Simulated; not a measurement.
# AgBr, CAM-B3LYP: a self-consistent calculation at fixed positions

Program: an electronic-structure code (development build), plane waves with its own PAW datasets. The cell is a known structure type with other elements put in, at an estimated volume. It was generated, and needn't be a real material.

## Input

Lengths are in Å, energies in eV and positions fractional. Keys for the starting density, mixing and convergence are left out.

```yaml
crystal:
  lattice:
    - [0.0, 2.85016, 2.85016]
    - [2.85016, 0.0, 2.85016]
    - [2.85016, 2.85016, 0.0]
  atoms:
    - { symbol: Ag, position: [0.5, 0.5, 0.5] }
    - { symbol: Br, position: [0.0, 0.0, 0.0] }
kpoints:
  mp_grid: { grid: [3, 3, 3], shift: [0, 0, 0] }
magnetization:
  spin_polarized: false
scf:
  occupations: { method: fermi_dirac }
hamiltonian:
  pseudopotentials: { kind: paw }
  xc: cam_b3lyp
basis:
  ecutwfc: 420
```

## Result

The hybrid ran on the mesh above. Its free energy and density were then corrected to a 6×6×6 mesh, by adding the change that a BLYP run showed between the two meshes.

- Free energy: -10407.5313 eV per cell, -5203.7656 eV per atom (its zero depends on the PAW datasets)
- Valence electrons: 26
- k-points at the start of the run: 4
- Spin: not polarised

Electrons near each atom are the smooth valence density's integral over a sphere (radii in Å: Ag 1.40, Br 1.40). The spheres may overlap, only waves up to 11 Å⁻¹ are summed, and the values aren't ionic charges.

| Atom | Electrons |
|---|---|
| Ag 1 | 17.90 |
| Br 2 | 6.16 |

Long-wave Fourier components of the smooth valence density, as its integral over the cell times exp(-iG·r), in electrons:

| h k l | d, Å | Re | Im |
|---|---|---|---|
| 0 0 1 | 3.291 | -10.1 | 0.00 |
| 0 1 0 | 3.291 | -10.1 | 0.00 |
| 1 0 0 | 3.291 | -10.1 | 0.00 |
| 1 1 1 | 3.291 | -10.1 | 0.00 |
| 0 1 1 | 2.850 | 14.8 | 0.00 |
| 1 0 1 | 2.850 | 14.8 | 0.00 |
| 1 1 0 | 2.850 | 14.8 | 0.00 |
| 0 1 -1 | 2.015 | 9.36 | 0.00 |
| 1 0 -1 | 2.015 | 9.36 | 0.00 |
| 1 1 2 | 2.015 | 9.36 | 0.00 |
| 1 -1 0 | 2.015 | 9.36 | 0.00 |
| 1 2 1 | 2.015 | 9.36 | 0.00 |
| 2 1 1 | 2.015 | 9.36 | 0.00 |
| 0 1 2 | 1.719 | -6.52 | 0.00 |

This state isn't known to be the ground state.
